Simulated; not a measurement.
# La6N3, a composed functional: a self-consistent calculation at fixed positions

Program: an electronic-structure code (development build), plane waves with its own PAW datasets. The cell is a known structure type with other elements put in, at an estimated volume. It was generated, and needn't be a real material.

## Input

Lengths are in Å, energies in eV and positions fractional. Keys for the starting density, mixing and convergence are left out.

```yaml
crystal:
  lattice:
    - [3.123109, 5.409367, 0.0]
    - [-3.123096, 5.409367, 0.0]
    - [0.0, 0.0, 5.813024]
  atoms:
    - { symbol: La, position: [0.333, 0.667, 0.2491] }
    - { symbol: La, position: [0.0, 0.333, 0.2491] }
    - { symbol: La, position: [0.667, 0.0, 0.2491] }
    - { symbol: La, position: [0.0, 0.667, 0.7509] }
    - { symbol: La, position: [0.667, 0.333, 0.7509] }
    - { symbol: La, position: [0.333, 0.0, 0.7509] }
    - { symbol: "N", position: [0.3333, 0.3334, 0.5] }
    - { symbol: "N", position: [0.6667, 0.6666, 0.5] }
    - { symbol: "N", position: [0.0, 0.0, 0.0] }
kpoints:
  mp_grid: { grid: [4, 4, 3], shift: [0.0, 0.0, 0.5] }
magnetization:
  spin_polarized: false
scf:
  occupations: { method: fermi_dirac }
  lower_state_search: "off"
hamiltonian:
  pseudopotentials: { kind: paw }
  xc: { exchange: { pbe: 0.62, slater: 0.38 }, correlation: lda }
basis:
  ecutwfc: 420
```

## Result

- Free energy: -38504.3348 eV per cell, -4278.2594 eV per atom (its zero depends on the PAW datasets)
- Energy extrapolated to zero smearing: -38504.1798 eV per cell
- Valence electrons: 81
- k-points at the start of the run: 17
- Spin: not polarised

Electrons near each atom are the smooth valence density's integral over a sphere (radii in Å: La 1.40, N 1.02). The spheres may overlap, only waves up to 11 Å⁻¹ are summed, and the values aren't ionic charges.

| Atom | Electrons |
|---|---|
| La 1 | 8.42 |
| La 2 | 8.42 |
| La 3 | 8.42 |
| La 4 | 8.42 |
| La 5 | 8.42 |
| La 6 | 8.42 |
| N 7 | 4.83 |
| N 8 | 4.83 |
| N 9 | 4.86 |

Long-wave Fourier components of the smooth valence density, as its integral over the cell times exp(-iG·r), in electrons:

| h k l | d, Å | Re | Im |
|---|---|---|---|
| 0 0 1 | 5.813 | -4.36 | 0.00 |
| 1 0 0 | 5.409 | 0.05 | 0.00 |
| 1 1 0 | 5.409 | 0.05 | 0.00 |
| 0 1 0 | 5.409 | 0.05 | 0.00 |
| 1 0 1 | 3.960 | 8.29 | 0.00 |
| 1 0 -1 | 3.960 | 8.29 | 0.00 |
| 1 1 1 | 3.960 | 8.29 | 0.00 |
| 1 1 -1 | 3.960 | 8.29 | 0.00 |
| 0 1 1 | 3.960 | 8.30 | 0.00 |
| 0 1 -1 | 3.960 | 8.30 | 0.00 |
| 2 1 0 | 3.123 | -1.89 | 0.00 |
| 1 2 0 | 3.123 | -1.89 | 0.00 |
| 1 -1 0 | 3.123 | -1.89 | 0.00 |
| 0 0 2 | 2.906 | -12.5 | 0.00 |

This state isn't known to be the ground state.
